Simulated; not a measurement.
# Lu4I5, PBE: a self-consistent calculation at fixed positions

Program: an electronic-structure code (development build), plane waves with its own PAW datasets. The cell is a known structure type with other elements put in, at an estimated volume. It was generated, and needn't be a real material.

## Input

Lengths are in Å, energies in eV and positions fractional. Keys for the starting density, mixing and convergence are left out.

```yaml
crystal:
  lattice:
    - [0.0, 3.978316, 0.0]
    - [9.175889, -1.989158, 0.0]
    - [1.899713, 0.0, -8.182915]
  atoms:
    - { symbol: Lu, position: [0.6388, 0.2776, 0.9288] }
    - { symbol: Lu, position: [0.3612, 0.7224, 0.0712] }
    - { symbol: Lu, position: [0.0001, 0.0002, 0.1979] }
    - { symbol: Lu, position: [0.9999, 0.9998, 0.8021] }
    - { symbol: I, position: [0.5, 0.0, 0.5] }
    - { symbol: I, position: [0.1722, 0.3444, 0.1755] }
    - { symbol: I, position: [0.8278, 0.6556, 0.8245] }
    - { symbol: I, position: [0.1678, 0.3356, 0.6553] }
    - { symbol: I, position: [0.8322, 0.6644, 0.3447] }
kpoints:
  mp_grid: { grid: [5, 2, 3], shift: [0.0, 0.0, 0.5] }
magnetization:
  spin_polarized: false
scf:
  occupations: { method: methfessel_paxton, width: 0.0142 }
  lower_state_search: "off"
hamiltonian:
  pseudopotentials: { kind: paw }
  xc: pbe
basis:
  ecutwfc: 420
```

## Result

- Free energy: -96501.5510 eV per cell, -10722.3946 eV per atom (its zero depends on the PAW datasets)
- Energy extrapolated to zero smearing: -96501.5509 eV per cell
- Valence electrons: 185
- k-points at the start of the run: 16
- Spin: not polarised

Electrons near each atom are the smooth valence density's integral over a sphere (radii in Å: Lu 1.40, I 1.40). The spheres may overlap, only waves up to 11 Å⁻¹ are summed, and the values aren't ionic charges.

| Atom | Electrons |
|---|---|
| Lu 1 | 22.84 |
| Lu 2 | 22.84 |
| Lu 3 | 22.79 |
| Lu 4 | 22.79 |
| I 5 | 15.14 |
| I 6 | 15.16 |
| I 7 | 15.16 |
| I 8 | 15.17 |
| I 9 | 15.17 |

Long-wave Fourier components of the smooth valence density, as its integral over the cell times exp(-iG·r), in electrons:

| h k l | d, Å | Re | Im |
|---|---|---|---|
| 0 1 0 | 8.938 | 21.2 | 0.00 |
| 0 0 1 | 8.183 | 38.3 | 0.00 |
| 0 1 1 | 6.857 | 12.3 | 0.00 |
| 0 1 -1 | 5.453 | -23.4 | 0.00 |
| 0 2 0 | 4.469 | -6.75 | 0.00 |
| 0 2 1 | 4.359 | -35.2 | 0.00 |
| 0 0 2 | 4.091 | -17.9 | 0.00 |
| 0 1 2 | 4.086 | -16.0 | 0.00 |
| 1 0 0 | 3.883 | 25.2 | 0.00 |
| 1 -1 0 | 3.883 | 25.2 | 0.00 |
| 0 2 -1 | 3.595 | -25.8 | 0.00 |
| 1 0 1 | 3.577 | -13.4 | 0.00 |
| 1 -1 -1 | 3.577 | -13.4 | 0.00 |
| 1 0 -1 | 3.443 | 14.1 | 0.00 |

This state isn't known to be the ground state.
